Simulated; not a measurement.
# Dy2P2O8, a composed functional: a self-consistent calculation at fixed positions

Program: an electronic-structure code (development build), plane waves with its own PAW datasets. The cell is a known structure type with other elements put in, at an estimated volume. It was generated, and needn't be a real material.

## Input

Lengths are in Å, energies in eV and positions fractional. Keys for the starting density, mixing and convergence are left out.

```yaml
crystal:
  lattice:
    - [-3.45944985, 3.45944985, 3.02699949]
    - [3.45944985, -3.45944985, 3.02699949]
    - [3.45944985, 3.45944985, -3.02699949]
  atoms:
    - { symbol: Dy, position: [0.875, 0.125, 0.75] }
    - { symbol: Dy, position: [0.125, 0.875, 0.25] }
    - { symbol: P, position: [0.625, 0.375, 0.25] }
    - { symbol: P, position: [0.375, 0.625, 0.75] }
    - { symbol: O, position: [0.2922, 0.2165, 0.0757] }
    - { symbol: O, position: [0.2165, 0.6408, 0.9243] }
    - { symbol: O, position: [0.6408, 0.2165, 0.4243] }
    - { symbol: O, position: [0.2165, 0.2922, 0.5757] }
    - { symbol: O, position: [0.7078, 0.7835, 0.9243] }
    - { symbol: O, position: [0.7835, 0.7078, 0.4243] }
    - { symbol: O, position: [0.3592, 0.7835, 0.5757] }
    - { symbol: O, position: [0.7835, 0.3592, 0.0757] }
kpoints:
  mp_grid: { grid: [4, 4, 4], shift: [0.5, 0.5, 0.5] }
magnetization:
  spin_polarized: false
scf:
  occupations: { method: fermi_dirac, width: 0.028 }
  lower_state_search: "off"
hamiltonian:
  pseudopotentials: { kind: paw }
  xc: { exchange: pbe, correlation: pbe }
basis:
  ecutwfc: 420
```

## Result

- Free energy: -27267.0801 eV per cell, -2272.2567 eV per atom (its zero depends on the PAW datasets)
- Energy extrapolated to zero smearing: -27266.9620 eV per cell
- Valence electrons: 98
- k-points at the start of the run: 11
- Spin: not polarised

Electrons near each atom are the smooth valence density's integral over a sphere (radii in Å: Dy 1.40, P 1.39, O 0.95). The spheres may overlap, only waves up to 11 Å⁻¹ are summed, and the values aren't ionic charges.

| Atom | Electrons |
|---|---|
| Dy 1 | 17.87 |
| Dy 2 | 17.87 |
| P 3 | 9.76 |
| P 4 | 9.76 |
| O 5 | 5.91 |
| O 6 | 5.91 |
| O 7 | 5.91 |
| O 8 | 5.91 |
| O 9 | 5.91 |
| O 10 | 5.91 |
| O 11 | 5.91 |
| O 12 | 5.91 |

Long-wave Fourier components of the smooth valence density, as its integral over the cell times exp(-iG·r), in electrons:

| h k l | d, Å | Re | Im |
|---|---|---|---|
| 0 1 0 | 4.556 | 13.0 | 0.00 |
| 0 1 -1 | 4.556 | -13.0 | 0.00 |
| 1 0 0 | 4.556 | 13.0 | 0.00 |
| 1 0 -1 | 4.556 | 13.0 | 0.00 |
| 1 -1 1 | 3.459 | -39.7 | 0.00 |
| 1 -1 -1 | 3.459 | 39.7 | 0.00 |
| 0 1 1 | 2.755 | 5.32 | 0.00 |
| 0 1 -2 | 2.755 | -5.32 | 0.00 |
| 1 0 1 | 2.755 | -5.32 | 0.00 |
| 1 0 -2 | 2.755 | -5.32 | 0.00 |
| 1 -2 0 | 2.755 | -5.32 | 0.00 |
| 1 -2 1 | 2.755 | -5.32 | 0.00 |
| 2 -1 0 | 2.755 | -5.32 | 0.00 |
| 2 -1 -1 | 2.755 | 5.32 | 0.00 |

A later search on this cell and these settings reached a state 4.7 meV per atom lower, so the state above isn't the ground state.
